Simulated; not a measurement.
# LuGe2S4, r2SCAN: a self-consistent calculation at fixed positions

Program: an electronic-structure code (development build), plane waves with its own PAW datasets. The cell is a crystal's, with a point defect. It was generated, and needn't be a real material.

## Input

Lengths are in Å, energies in eV and positions fractional. Keys for the starting density, mixing and convergence are left out.

```yaml
crystal:
  lattice:
    - [4.149496, -0.071201, 0.001786]
    - [-0.071201, 4.04822, 0.033285]
    - [0.00424, 0.079036, 9.519626]
  atoms:
    - { symbol: Lu, position: [0.991457, 0.984927, 0.003288] }
    - { symbol: Ge, position: [0.500771, 0.494731, 0.728171] }
    - { symbol: Ge, position: [0.489444, 0.502974, 0.274979] }
    - { symbol: S, position: [0.500451, 0.011239, 0.856644] }
    - { symbol: S, position: [0.012648, 0.516516, 0.851578] }
    - { symbol: S, position: [0.499395, 0.994177, 0.139158] }
    - { symbol: S, position: [0.996049, 0.50145, 0.144339] }
kpoints:
  mp_grid: { grid: [4, 5, 2], shift: [0.0, 0.0, 0.5] }
magnetization:
  spin_polarized: false
scf:
  occupations: { method: fermi_dirac, width: 0.024 }
  lower_state_search: "off"
hamiltonian:
  pseudopotentials: { kind: paw }
  xc: r2scan
total_charge: 2
basis:
  ecutwfc: 500
```

## Result

- Free energy: -26987.4115 eV per cell, -3855.3445 eV per atom (its zero depends on the PAW datasets)
- Energy extrapolated to zero smearing: -26987.4076 eV per cell
- Valence electrons: 75
- k-points at the start of the run: 20
- Spin: not polarised

Electrons near each atom are the smooth valence density's integral over a sphere (radii in Å: Lu 1.40, Ge 1.40, S 1.32). The spheres may overlap, only waves up to 11 Å⁻¹ are summed, and the values aren't ionic charges.

| Atom | Electrons |
|---|---|
| Lu 1 | 23.55 |
| Ge 2 | 12.75 |
| Ge 3 | 12.65 |
| S 4 | 5.48 |
| S 5 | 5.47 |
| S 6 | 5.51 |
| S 7 | 5.52 |

Long-wave Fourier components of the smooth valence density, as its integral over the cell times exp(-iG·r), in electrons:

| h k l | d, Å | Re | Im |
|---|---|---|---|
| 0 0 1 | 9.519 | 33.4 | -0.28 |
| 0 0 2 | 4.759 | -5.10 | -0.56 |
| 1 0 0 | 4.148 | -1.91 | 0.20 |
| 0 1 0 | 4.046 | -1.98 | 2.04 |
| 1 0 1 | 3.804 | 21.9 | 0.55 |
| 1 0 -1 | 3.800 | 22.8 | 1.49 |
| 0 1 1 | 3.746 | 23.1 | 1.60 |
| 0 1 -1 | 3.702 | 21.8 | 2.41 |
| 0 0 3 | 3.173 | 15.7 | -1.78 |
| 1 0 2 | 3.129 | 36.6 | 0.46 |
| 1 0 -2 | 3.125 | 35.5 | 2.67 |
| 0 1 2 | 3.108 | 36.6 | 0.67 |
| 0 1 -2 | 3.058 | 36.2 | 2.80 |
| 1 -1 0 | 2.948 | 25.8 | -0.50 |

This state isn't known to be the ground state.
